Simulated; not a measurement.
# Zn3Tm, PBE: a self-consistent calculation at fixed positions

Program: an electronic-structure code (development build), plane waves with its own PAW datasets. The cell is a known structure type with other elements put in, then strained and with its atoms displaced. It was generated, and needn't be a real material.

## Input

Lengths are in Å, energies in eV and positions fractional. Keys for the starting density, mixing and convergence are left out.

```yaml
crystal:
  lattice:
    - [4.037461, 0.066426, 0.066536]
    - [0.066426, 3.98575, -0.188487]
    - [0.066536, -0.188487, 3.860148]
  atoms:
    - { symbol: Zn, position: [0.008998, 0.47339, 0.461836] }
    - { symbol: Zn, position: [0.474339, 0.002228, 0.508368] }
    - { symbol: Zn, position: [0.466235, 0.509863, 0.947444] }
    - { symbol: Tm, position: [0.053911, 0.974572, 0.035175] }
kpoints:
  mp_grid: { grid: [5, 5, 5], shift: [0.5, 0.0, 0.0] }
magnetization:
  spin_polarized: false
scf:
  occupations: { method: fermi_dirac }
  lower_state_search: "off"
hamiltonian:
  pseudopotentials: { kind: paw }
  xc: pbe
basis:
  ecutwfc: 420
```

## Result

- Free energy: -22867.1031 eV per cell, -5716.7758 eV per atom (its zero depends on the PAW datasets)
- Energy extrapolated to zero smearing: -22866.9258 eV per cell
- Valence electrons: 59
- k-points at the start of the run: 63
- Spin: not polarised

Electrons near each atom are the smooth valence density's integral over a sphere (radii in Å: Zn 1.40, Tm 1.40). The spheres may overlap, only waves up to 11 Å⁻¹ are summed, and the values aren't ionic charges.

| Atom | Electrons |
|---|---|
| Zn 1 | 11.56 |
| Zn 2 | 11.59 |
| Zn 3 | 11.57 |
| Tm 4 | 21.37 |

Long-wave Fourier components of the smooth valence density, as its integral over the cell times exp(-iG·r), in electrons:

| h k l | d, Å | Re | Im |
|---|---|---|---|
| 1 0 0 | 4.034 | 7.85 | -10.3 |
| 0 1 0 | 3.970 | 8.43 | 1.76 |
| 0 0 1 | 3.845 | 7.73 | -2.63 |
| 0 1 -1 | 2.906 | 6.67 | 7.99 |
| 1 1 0 | 2.881 | 6.94 | -3.66 |
| 1 0 1 | 2.835 | 5.99 | -12.9 |
| 1 -1 0 | 2.780 | 5.16 | -4.62 |
| 1 0 -1 | 2.734 | 7.01 | 3.22 |
| 0 1 1 | 2.637 | 6.34 | 0.69 |
| 1 -1 1 | 2.359 | 30.3 | -3.67 |
| 1 1 -1 | 2.357 | 34.6 | -0.21 |
| 1 1 1 | 2.258 | 31.6 | 1.28 |
| 1 -1 -1 | 2.160 | 31.3 | -5.25 |
| 2 0 0 | 2.017 | 27.3 | -3.44 |

This state isn't known to be the ground state.
